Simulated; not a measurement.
# Ga4Ta, PBE: a self-consistent calculation at fixed positions

Program: an electronic-structure code (development build), plane waves with its own PAW datasets. The cell is a known structure type with other elements put in, then strained and with its atoms displaced. It was generated, and needn't be a real material.

## Input

Lengths are in Å, energies in eV and positions fractional. Keys for the starting density, mixing and convergence are left out.

```yaml
crystal:
  lattice:
    - [0.090653, 4.336218, -0.068979]
    - [4.126845, 0.090653, 0.052715]
    - [2.046266, 2.295197, -4.78376]
  atoms:
    - { symbol: Ga, position: [0.752455, 0.237226, 0.479479] }
    - { symbol: Ga, position: [0.288762, 0.753727, 0.499261] }
    - { symbol: Ga, position: [0.325021, 0.402795, 0.258948] }
    - { symbol: Ga, position: [0.638333, 0.641934, 0.737406] }
    - { symbol: Ta, position: [0.963574, 0.013761, 0.025773] }
kpoints:
  mp_grid: { grid: [5, 5, 4], shift: [0.5, 0.0, 0.0] }
magnetization:
  spin_polarized: false
scf:
  occupations: { method: fermi_dirac }
  lower_state_search: "off"
hamiltonian:
  pseudopotentials: { kind: paw }
  xc: pbe
basis:
  ecutwfc: 420
```

## Result

- Free energy: -25060.5903 eV per cell, -5012.1181 eV per atom (its zero depends on the PAW datasets)
- Energy extrapolated to zero smearing: -25060.5290 eV per cell
- Valence electrons: 65
- k-points at the start of the run: 51
- Spin: not polarised

Electrons near each atom are the smooth valence density's integral over a sphere (radii in Å: Ga 1.40, Ta 1.40). The spheres may overlap, only waves up to 11 Å⁻¹ are summed, and the values aren't ionic charges.

| Atom | Electrons |
|---|---|
| Ga 1 | 12.44 |
| Ga 2 | 12.39 |
| Ga 3 | 12.50 |
| Ga 4 | 12.40 |
| Ta 5 | 10.80 |

Long-wave Fourier components of the smooth valence density, as its integral over the cell times exp(-iG·r), in electrons:

| h k l | d, Å | Re | Im |
|---|---|---|---|
| 0 0 1 | 4.772 | -14.0 | -3.06 |
| 1 0 1 | 3.995 | -4.21 | -1.74 |
| 1 0 0 | 3.895 | -5.49 | 0.92 |
| 0 1 0 | 3.822 | -5.50 | 1.40 |
| 0 1 1 | 3.748 | -7.13 | -0.60 |
| 1 1 1 | 3.053 | 7.00 | 0.23 |
| 1 -1 0 | 2.923 | 5.12 | 9.24 |
| 1 0 2 | 2.607 | 12.3 | 0.97 |
| 1 1 2 | 2.577 | 21.5 | -0.46 |
| 1 1 0 | 2.567 | 18.7 | -0.82 |
| 0 1 -1 | 2.552 | 17.3 | -1.42 |
| 1 -1 1 | 2.541 | 24.0 | -0.03 |
| 1 0 -1 | 2.524 | 19.6 | 3.30 |
| 0 1 2 | 2.487 | 20.5 | -3.13 |

This state isn't known to be the ground state.
